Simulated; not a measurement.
# ZnGeLi2, PBE: a self-consistent calculation at fixed positions

Program: an electronic-structure code (development build), plane waves with its own PAW datasets. The cell is strained, with displaced atoms. It was generated, and needn't be a real material.

## Input

Lengths are in Å, energies in eV and positions fractional. Keys for the starting density, mixing and convergence are left out.

```yaml
crystal:
  lattice:
    - [0.006743, 3.026955, 3.053447]
    - [3.046052, 0.015857, 3.044334]
    - [3.05771, 3.029499, 0.004199]
  atoms:
    - { symbol: Zn, position: [0.765485, 0.72482, 0.76343] }
    - { symbol: Ge, position: [0.513167, 0.510929, 0.497844] }
    - { symbol: Li, position: [0.039928, 0.02506, 0.973169] }
    - { symbol: Li, position: [0.233289, 0.24678, 0.251806] }
kpoints:
  mp_grid: { grid: [5, 5, 5], shift: [0.0, 0.5, 0.5] }
magnetization:
  spin_polarized: false
scf:
  occupations: { method: fermi_dirac }
  lower_state_search: "off"
hamiltonian:
  pseudopotentials: { kind: paw }
  xc: pbe
basis:
  ecutwfc: 420
```

## Result

- Free energy: -8024.5978 eV per cell, -2006.1494 eV per atom (its zero depends on the PAW datasets)
- Energy extrapolated to zero smearing: -8024.5942 eV per cell
- Valence electrons: 32
- k-points at the start of the run: 63
- Spin: not polarised

Electrons near each atom are the smooth valence density's integral over a sphere (radii in Å: Zn 1.40, Ge 1.40, Li 1.40). The spheres may overlap, only waves up to 11 Å⁻¹ are summed, and the values aren't ionic charges.

| Atom | Electrons |
|---|---|
| Zn 1 | 11.39 |
| Ge 2 | 13.05 |
| Li 3 | 2.85 |
| Li 4 | 2.95 |

Long-wave Fourier components of the smooth valence density, as the integral over the cell of the density times exp(-iG·r), in electrons:

| h k l | d, Å | Re | Im |
|---|---|---|---|
| 1 1 1 | 3.519 | -8.98 | -6.16 |
| 0 0 1 | 3.512 | -7.84 | 7.29 |
| 1 0 0 | 3.508 | -7.47 | 7.44 |
| 0 1 0 | 3.494 | -9.92 | 7.37 |
| 0 1 1 | 3.049 | 1.28 | -1.17 |
| 1 1 0 | 3.047 | 1.04 | -3.00 |
| 1 0 1 | 3.020 | 1.39 | 0.53 |
| 1 0 -1 | 2.157 | 17.3 | -1.27 |
| 1 2 1 | 2.153 | 17.1 | -1.05 |
| 1 1 2 | 2.152 | 17.4 | -1.63 |
| 2 1 1 | 2.150 | 17.0 | -2.87 |
| 0 1 -1 | 2.140 | 17.1 | 0.55 |
| 1 -1 0 | 2.139 | 17.1 | -1.82 |
| 0 1 2 | 1.840 | -5.40 | -3.91 |

This state isn't known to be the ground state.
